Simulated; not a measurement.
# PdTe2, revPBE with spin-orbit coupling: a self-consistent calculation at fixed positions

Program: an electronic-structure code (development build), plane waves with its own PAW datasets. The cell matches entry 2004955 of the Crystallography Open Database, at 0.979 times its volume per atom.

## Input

Lengths are in Å, energies in eV and positions fractional. Keys for the starting density, mixing and convergence are left out.

```yaml
crystal:
  lattice:
    - [3.99576313, 0.0, 0.0]
    - [-1.99788157, 3.46043613, 0.0]
    - [0.0, 0.0, 5.07712149]
  atoms:
    - { symbol: Pd, position: [0.0, 0.0, 0.0], spin: 1, spin_axis: [0.0, 0.0, 1.0] }
    - { symbol: Te, position: [0.3333, 0.6667, 0.26628] }
    - { symbol: Te, position: [0.6667, 0.3333, 0.73372] }
kpoints:
  mp_grid: { grid: [5, 5, 4], shift: [0.0, 0.0, 0.0] }
magnetization:
  noncollinear: true
  spin_orbit: true
scf:
  occupations: { method: gaussian, width: 0.0129 }
hamiltonian:
  pseudopotentials: { kind: paw_fr }
  xc: revpbe
basis:
  ecutwfc: 420
```

## Result

- Free energy: -20959.1104 eV per cell, -6986.3701 eV per atom (its zero depends on the PAW datasets)
- Energy extrapolated to zero smearing: -20959.1102 eV per cell
- Valence electrons: 50
- k-points at the start of the run: 33
- Spin: spinor wavefunctions
- Total spin moment of the cell: about (0.0, 0.0, 0.0) μB

Electrons near each atom are the smooth valence density's integral over a sphere (radii in Å: Pd 1.40, Te 1.40). The spheres may overlap, only waves up to 11 Å⁻¹ are summed, and the values aren't ionic charges. The spin moments are the program's own, under a smooth weight round each atom that overlaps its neighbours', so an atom can show some of a neighbour's spin and they needn't add up to the total.

| Atom | Electrons | Spin moment (x, y, z), μB |
|---|---|---|
| Pd 1 | 17.50 | 0.00, 0.00, 0.01 |
| Te 2 | 14.11 | 0.00, 0.00, 0.01 |
| Te 3 | 14.11 | 0.00, 0.00, 0.01 |

Long-wave Fourier components of the smooth valence density, as its integral over the cell times exp(-iG·r), in electrons:

| h k l | d, Å | Re | Im |
|---|---|---|---|
| 0 0 1 | 5.077 | 12.6 | 0.00 |
| 1 0 0 | 3.460 | 2.41 | 0.00 |
| 0 1 0 | 3.460 | 2.41 | 0.00 |
| 1 -1 0 | 3.460 | 2.40 | 0.00 |
| 0 1 1 | 2.859 | 27.5 | 0.00 |
| 0 1 -1 | 2.859 | -3.35 | 0.00 |
| 1 0 1 | 2.859 | -3.35 | 0.00 |
| 1 0 -1 | 2.859 | 27.5 | 0.00 |
| 1 -1 1 | 2.859 | 27.5 | 0.00 |
| 1 -1 -1 | 2.859 | -3.35 | 0.00 |
| 0 0 2 | 2.539 | -5.62 | 0.00 |
| 0 1 2 | 2.047 | 11.5 | 0.00 |
| 0 1 -2 | 2.047 | 15.9 | 0.00 |
| 1 0 2 | 2.047 | 15.9 | 0.00 |

This state isn't known to be the ground state.
